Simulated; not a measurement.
# Cu4Ba2, r2SCAN with spin-orbit coupling: a self-consistent calculation at fixed positions

Program: an electronic-structure code (development build), plane waves with its own PAW datasets. The cell is a known structure type with other elements put in, then strained and with its atoms displaced. It was generated, and needn't be a real material.

## Input

Lengths are in Å, energies in eV and positions fractional. Keys for the starting density, mixing and convergence are left out.

```yaml
crystal:
  lattice:
    - [-0.095249, 3.975812, 3.986088]
    - [3.983474, -0.030965, 3.921804]
    - [3.942845, 3.870899, 0.009665]
  atoms:
    - { symbol: Cu, position: [0.557767, 0.646645, 0.648217], spin: 1, spin_axis: [0.71359, 0.70057, 0.00175] }
    - { symbol: Cu, position: [0.146446, 0.61838, 0.606392], spin: 1, spin_axis: [0.71359, 0.70057, 0.00175] }
    - { symbol: Cu, position: [0.598648, 0.663219, 0.07255], spin: 1, spin_axis: [0.71359, 0.70057, 0.00175] }
    - { symbol: Cu, position: [0.595517, 0.127302, 0.637036], spin: 1, spin_axis: [0.71359, 0.70057, 0.00175] }
    - { symbol: Ba, position: [0.011357, 0.978572, 0.963621] }
    - { symbol: Ba, position: [0.308421, 0.202804, 0.204785] }
kpoints:
  mp_grid: { grid: [4, 4, 4], shift: [0.0, 0.5, 0.5] }
magnetization:
  noncollinear: true
  spin_orbit: true
scf:
  occupations: { method: fermi_dirac, width: 0.1461 }
hamiltonian:
  pseudopotentials: { kind: paw_fr }
  xc: r2scan
basis:
  ecutwfc: 500
```

## Result

- Free energy: -38418.4936 eV per cell, -6403.0823 eV per atom (its zero depends on the PAW datasets)
- Energy extrapolated to zero smearing: -38418.4083 eV per cell
- Valence electrons: 96
- k-points at the start of the run: 64
- Spin: spinor wavefunctions, with every site's spin moment under 0.01 μB

Electrons near each atom are the smooth valence density's integral over a sphere (radii in Å: Cu 1.40, Ba 1.40). The spheres may overlap, only waves up to 11 Å⁻¹ are summed, and the values aren't ionic charges.

| Atom | Electrons |
|---|---|
| Cu 1 | 18.49 |
| Cu 2 | 18.38 |
| Cu 3 | 18.45 |
| Cu 4 | 18.44 |
| Ba 5 | 7.50 |
| Ba 6 | 7.52 |

Long-wave Fourier components of the smooth valence density, as its integral over the cell times exp(-iG·r), in electrons:

| h k l | d, Å | Re | Im |
|---|---|---|---|
| 1 0 0 | 4.681 | -29.4 | 5.75 |
| 0 1 0 | 4.581 | -11.9 | 22.2 |
| 1 1 1 | 4.535 | -16.3 | -18.7 |
| 0 0 1 | 4.519 | -11.6 | 24.9 |
| 0 1 1 | 4.009 | -1.43 | -0.29 |
| 1 1 0 | 3.948 | 2.13 | 1.08 |
| 1 0 1 | 3.937 | -1.27 | -0.01 |
| 1 -1 0 | 2.858 | 2.57 | 10.4 |
| 1 0 -1 | 2.832 | 3.15 | 14.5 |
| 2 1 1 | 2.814 | 6.31 | 3.90 |
| 1 2 1 | 2.795 | 5.26 | 2.53 |
| 0 1 -1 | 2.762 | 7.94 | 5.53 |
| 1 1 2 | 2.762 | 7.20 | -2.67 |
| 1 -1 -1 | 2.446 | 29.0 | 14.9 |

This state isn't known to be the ground state.
